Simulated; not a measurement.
# Ti2Ca2Si2O10, r2SCAN: a self-consistent calculation at fixed positions

Program: an electronic-structure code (development build), plane waves with its own PAW datasets. The cell matches entry 9001844 of the Crystallography Open Database, at 1.027 times its volume per atom.

## Input

Lengths are in Å, energies in eV and positions fractional. Keys for the starting density, mixing and convergence are left out.

```yaml
crystal:
  lattice:
    - [-7.0916218, 0.0, 0.0]
    - [-1.32596577, -4.39064021, 3.02332346]
    - [-1.32596577, 4.39064021, 3.02332346]
  atoms:
    - { symbol: Ti, position: [0.5, 0.5, 0.5] }
    - { symbol: Ti, position: [0.0, 0.5, 0.5] }
    - { symbol: Ca, position: [0.75, 0.83078, 0.16922] }
    - { symbol: Ca, position: [0.25, 0.16922, 0.83078] }
    - { symbol: Si, position: [0.25, 0.8176, 0.1824] }
    - { symbol: Si, position: [0.75, 0.1824, 0.8176] }
    - { symbol: O, position: [0.25, 0.4295, 0.5705] }
    - { symbol: O, position: [0.75, 0.5705, 0.4295] }
    - { symbol: O, position: [0.0888, 0.1183, 0.2509] }
    - { symbol: O, position: [0.4112, 0.7491, 0.8817] }
    - { symbol: O, position: [0.9112, 0.8817, 0.7491] }
    - { symbol: O, position: [0.5888, 0.2509, 0.1183] }
    - { symbol: O, position: [0.6183, 0.1864, 0.6078] }
    - { symbol: O, position: [0.8817, 0.3922, 0.8136] }
    - { symbol: O, position: [0.3817, 0.8136, 0.3922] }
    - { symbol: O, position: [0.1183, 0.6078, 0.1864] }
kpoints:
  mp_grid: { grid: [3, 4, 4], shift: [0.0, 0.0, 0.0] }
magnetization:
  spin_polarized: false
scf:
  occupations: { method: fermi_dirac }
  lower_state_search: "off"
hamiltonian:
  pseudopotentials: { kind: paw }
  xc: r2scan
basis:
  ecutwfc: 500
```

## Result

- Free energy: -15643.1882 eV per cell, -977.6993 eV per atom (its zero depends on the PAW datasets)
- Energy extrapolated to zero smearing: -15643.1882 eV per cell
- Valence electrons: 112
- k-points at the start of the run: 17
- Spin: not polarised

Electrons near each atom are the smooth valence density's integral over a sphere (radii in Å: Ti 1.40, Ca 1.40, Si 1.40, O 0.95). The spheres may overlap, only waves up to 11 Å⁻¹ are summed, and the values aren't ionic charges.

| Atom | Electrons |
|---|---|
| Ti 1 | 11.82 |
| Ti 2 | 11.82 |
| Ca 3 | 8.48 |
| Ca 4 | 8.48 |
| Si 5 | 6.90 |
| Si 6 | 6.90 |
| O 7 | 5.81 |
| O 8 | 5.81 |
| O 9 | 5.86 |
| O 10 | 5.86 |
| O 11 | 5.86 |
| O 12 | 5.86 |
| O 13 | 5.87 |
| O 14 | 5.87 |
| O 15 | 5.87 |
| O 16 | 5.87 |

Long-wave Fourier components of the smooth valence density, as its integral over the cell times exp(-iG·r), in electrons:

| h k l | d, Å | Re | Im |
|---|---|---|---|
| 0 0 1 | 4.980 | -15.9 | 0.00 |
| 0 1 0 | 4.980 | -15.9 | 0.00 |
| 1 0 1 | 4.791 | 3.13 | 0.00 |
| 1 1 0 | 4.791 | -3.13 | 0.00 |
| 0 1 -1 | 4.391 | 10.1 | 0.00 |
| 1 1 -1 | 3.637 | 0.44 | 0.00 |
| 1 -1 1 | 3.637 | -0.44 | 0.00 |
| 1 0 -1 | 3.440 | 1.46 | 0.00 |
| 1 -1 0 | 3.440 | -1.46 | 0.00 |
| 2 0 1 | 3.257 | -27.5 | 0.00 |
| 2 1 0 | 3.257 | -27.5 | 0.00 |
| 2 0 0 | 3.247 | 1.15 | 0.00 |
| 0 1 1 | 3.023 | 29.1 | 0.00 |
| 2 1 1 | 2.858 | -7.18 | 0.00 |

This state isn't known to be the ground state.
